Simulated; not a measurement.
# La2, PBEsol: a self-consistent calculation at fixed positions

Program: an electronic-structure code (development build), plane waves with its own PAW datasets. The cell is a known structure type with other elements put in, at an estimated volume. It was generated, and needn't be a real material.

## Input

Lengths are in Å, energies in eV and positions fractional. Keys for the starting density, mixing and convergence are left out.

```yaml
crystal:
  lattice:
    - [1.97033647, 3.29152695, -0.04770332]
    - [-1.95010316, 3.27984592, -0.02748302]
    - [-0.03206853, -0.06884472, 6.3907198]
  atoms:
    - { symbol: La, position: [0.335459, 0.309228, 0.239833] }
    - { symbol: La, position: [0.675816, 0.678541, 0.743774] }
kpoints:
  mp_grid: { grid: [5, 5, 3], shift: [0.5, 0.5, 0.0] }
magnetization:
  spin_polarized: false
scf:
  occupations: { method: methfessel_paxton, width: 0.2362 }
  lower_state_search: "off"
hamiltonian:
  pseudopotentials: { kind: paw }
  xc: pbesol
basis:
  ecutwfc: 420
```

## Result

- Free energy: -12322.3474 eV per cell, -6161.1737 eV per atom (its zero depends on the PAW datasets)
- Energy extrapolated to zero smearing: -12322.3472 eV per cell
- Valence electrons: 22
- k-points at the start of the run: 38
- Spin: not polarised

Electrons near each atom are the smooth valence density's integral over a sphere (radii in Å: La 1.40). The spheres may overlap, only waves up to 11 Å⁻¹ are summed, and the values aren't ionic charges.

| Atom | Electrons |
|---|---|
| La 1 | 8.19 |
| La 2 | 8.19 |

Long-wave Fourier components of the smooth valence density, as its integral over the cell times exp(-iG·r), in electrons:

| h k l | d, Å | Re | Im |
|---|---|---|---|
| 0 0 1 | 6.389 | 0.22 | 0.01 |
| 1 0 0 | 3.375 | -4.55 | 0.16 |
| 0 1 0 | 3.358 | -3.75 | -0.14 |
| 1 1 0 | 3.285 | -5.57 | -0.02 |
| 0 0 2 | 3.195 | -8.60 | -0.89 |
| 1 0 -1 | 3.010 | 6.85 | -0.60 |
| 0 1 -1 | 2.976 | 7.06 | -0.09 |
| 0 1 1 | 2.969 | -7.09 | -0.64 |
| 1 0 1 | 2.960 | -6.78 | -0.11 |
| 1 1 -1 | 2.948 | -6.08 | 0.29 |
| 1 1 1 | 2.896 | 5.79 | 0.32 |
| 1 0 -2 | 2.344 | 2.42 | -0.34 |
| 0 1 -2 | 2.318 | 1.99 | -0.13 |
| 1 1 -2 | 2.316 | 2.79 | -0.28 |

This state isn't known to be the ground state.
